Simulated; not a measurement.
# W2Sn2B2, a composed functional: a self-consistent calculation at fixed positions

Program: an electronic-structure code (development build), plane waves with its own PAW datasets. The cell is a known structure type with other elements put in, at an estimated volume. It was generated, and needn't be a real material.

## Input

Lengths are in Å, energies in eV and positions fractional. Keys for the starting density, mixing and convergence are left out.

```yaml
crystal:
  lattice:
    - [3.442664, 0.0, 0.0]
    - [1.721332, -7.476471, 0.0]
    - [0.0, 0.0, -3.335565]
  atoms:
    - { symbol: W, position: [0.91002, 0.17996, 0.75] }
    - { symbol: W, position: [0.08998, 0.82004, 0.25] }
    - { symbol: Sn, position: [0.30058, 0.39884, 0.25] }
    - { symbol: Sn, position: [0.69942, 0.60116, 0.75] }
    - { symbol: B, position: [0.4645, 0.071, 0.25] }
    - { symbol: B, position: [0.5355, 0.929, 0.75] }
kpoints:
  mp_grid: { grid: [3, 2, 3], shift: [0, 0, 0] }
magnetization:
  spin_polarized: false
scf:
  occupations: { method: gaussian, width: 0.0934 }
hamiltonian:
  pseudopotentials: { kind: paw }
  xc:
    exchange: pbe
    correlation: pbe
    exx: { coeff: 0.462, omega: 0.299 }
basis:
  ecutwfc: 420
```

## Result

The hybrid ran on the mesh above. Its free energy and density were then corrected to a 5×3×5 mesh, by adding the change that a PBE run showed between the two meshes.

- Free energy: -33145.0135 eV per cell, -5524.1689 eV per atom (its zero depends on the PAW datasets)
- Valence electrons: 62
- k-points at the start of the run: 8
- Spin: not polarised

Electrons near each atom are the smooth valence density's integral over a sphere (radii in Å: W 1.40, Sn 1.40, B 1.15). The spheres may overlap, only waves up to 11 Å⁻¹ are summed, and the values aren't ionic charges.

| Atom | Electrons |
|---|---|
| W 1 | 12.34 |
| W 2 | 12.34 |
| Sn 3 | 12.60 |
| Sn 4 | 12.60 |
| B 5 | 2.83 |
| B 6 | 2.83 |

Long-wave Fourier components of the smooth valence density, as its integral over the cell times exp(-iG·r), in electrons:

| h k l | d, Å | Re | Im |
|---|---|---|---|
| 0 1 0 | 7.476 | -4.90 | 0.00 |
| 0 2 0 | 3.738 | -3.65 | 0.00 |
| 1 0 0 | 3.355 | 5.27 | 0.00 |
| 1 1 0 | 3.355 | 5.27 | 0.00 |
| 0 1 1 | 3.046 | 2.41 | 0.00 |
| 0 1 -1 | 3.046 | -2.41 | 0.00 |
| 1 2 0 | 2.833 | 9.03 | 0.00 |
| 1 -1 0 | 2.833 | 9.03 | 0.00 |
| 0 3 0 | 2.492 | -6.02 | 0.00 |
| 0 2 1 | 2.489 | 20.2 | 0.00 |
| 0 2 -1 | 2.489 | -20.2 | 0.00 |
| 1 0 1 | 2.365 | -18.2 | 0.00 |
| 1 0 -1 | 2.365 | 18.2 | 0.00 |
| 1 1 1 | 2.365 | 18.2 | 0.00 |

This state isn't known to be the ground state.
